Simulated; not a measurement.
# Sm2S2, r2SCAN: a self-consistent calculation at fixed positions

Program: an electronic-structure code (development build), plane waves with its own PAW datasets. The cell is a known structure type with other elements put in, at an estimated volume. It was generated, and needn't be a real material.

## Input

Lengths are in Å, energies in eV and positions fractional. Keys for the starting density, mixing and convergence are left out.

```yaml
crystal:
  lattice:
    - [2.9245135, 2.9245135, 0.0]
    - [-2.9245135, 2.9245135, 0.0]
    - [0.0, 0.0, 5.849027]
  atoms:
    - { symbol: Sm, position: [0.0, 0.0, 0.0], spin: 6.0 }
    - { symbol: Sm, position: [0.5, 0.5, 0.5], spin: 6.0 }
    - { symbol: S, position: [0.0, 0.0, 0.5] }
    - { symbol: S, position: [0.5, 0.5, 0.0] }
kpoints:
  mp_grid: { grid: [4, 4, 3], shift: [0.5, 0.5, 0.5] }
magnetization:
  spin_polarized: true
scf:
  occupations: { method: fermi_dirac, width: 0.0715 }
hamiltonian:
  pseudopotentials: { kind: paw }
  xc: r2scan
basis:
  ecutwfc: 500
```

## Result

- Free energy: -18337.9197 eV per cell, -4584.4799 eV per atom (its zero depends on the PAW datasets)
- Energy extrapolated to zero smearing: -18337.8870 eV per cell
- Valence electrons: 44
- k-points at the start of the run: 24 (the crystal's symmetry wasn't imposed)
- Spin: collinear
- Total spin moment of the cell: about 11.8 μB

Electrons near each atom are the smooth valence density's integral over a sphere (radii in Å: Sm 1.40, S 1.32). The spheres may overlap, only waves up to 11 Å⁻¹ are summed, and the values aren't ionic charges. The spin moments are the program's own, from other spheres that don't overlap.

| Atom | Electrons | Spin moment, μB |
|---|---|---|
| Sm 1 | 13.75 | 5.68 |
| Sm 2 | 13.75 | 5.68 |
| S 3 | 5.44 | -0.06 |
| S 4 | 5.44 | -0.06 |

Long-wave Fourier components of the smooth valence density, as its integral over the cell times exp(-iG·r), in electrons:

| h k l | d, Å | Re | Im |
|---|---|---|---|
| 0 1 1 | 3.377 | 13.0 | 0.00 |
| 0 1 -1 | 3.377 | 13.0 | 0.00 |
| 1 0 1 | 3.377 | 13.0 | 0.00 |
| 1 0 -1 | 3.377 | 13.0 | 0.00 |
| 0 0 2 | 2.925 | 22.3 | 0.00 |
| 1 1 0 | 2.925 | 22.3 | 0.00 |
| 1 -1 0 | 2.925 | 22.3 | 0.00 |
| 0 2 0 | 2.068 | 12.8 | 0.00 |
| 2 0 0 | 2.068 | 12.8 | 0.00 |
| 1 1 2 | 2.068 | 12.8 | 0.00 |
| 1 1 -2 | 2.068 | 12.8 | 0.00 |
| 1 -1 2 | 2.068 | 12.8 | 0.00 |
| 1 -1 -2 | 2.068 | 12.8 | 0.00 |
| 1 2 1 | 1.764 | 7.60 | 0.00 |

This state isn't known to be the ground state. An open f shell has many self-consistent states, and a run often ends in a higher one.
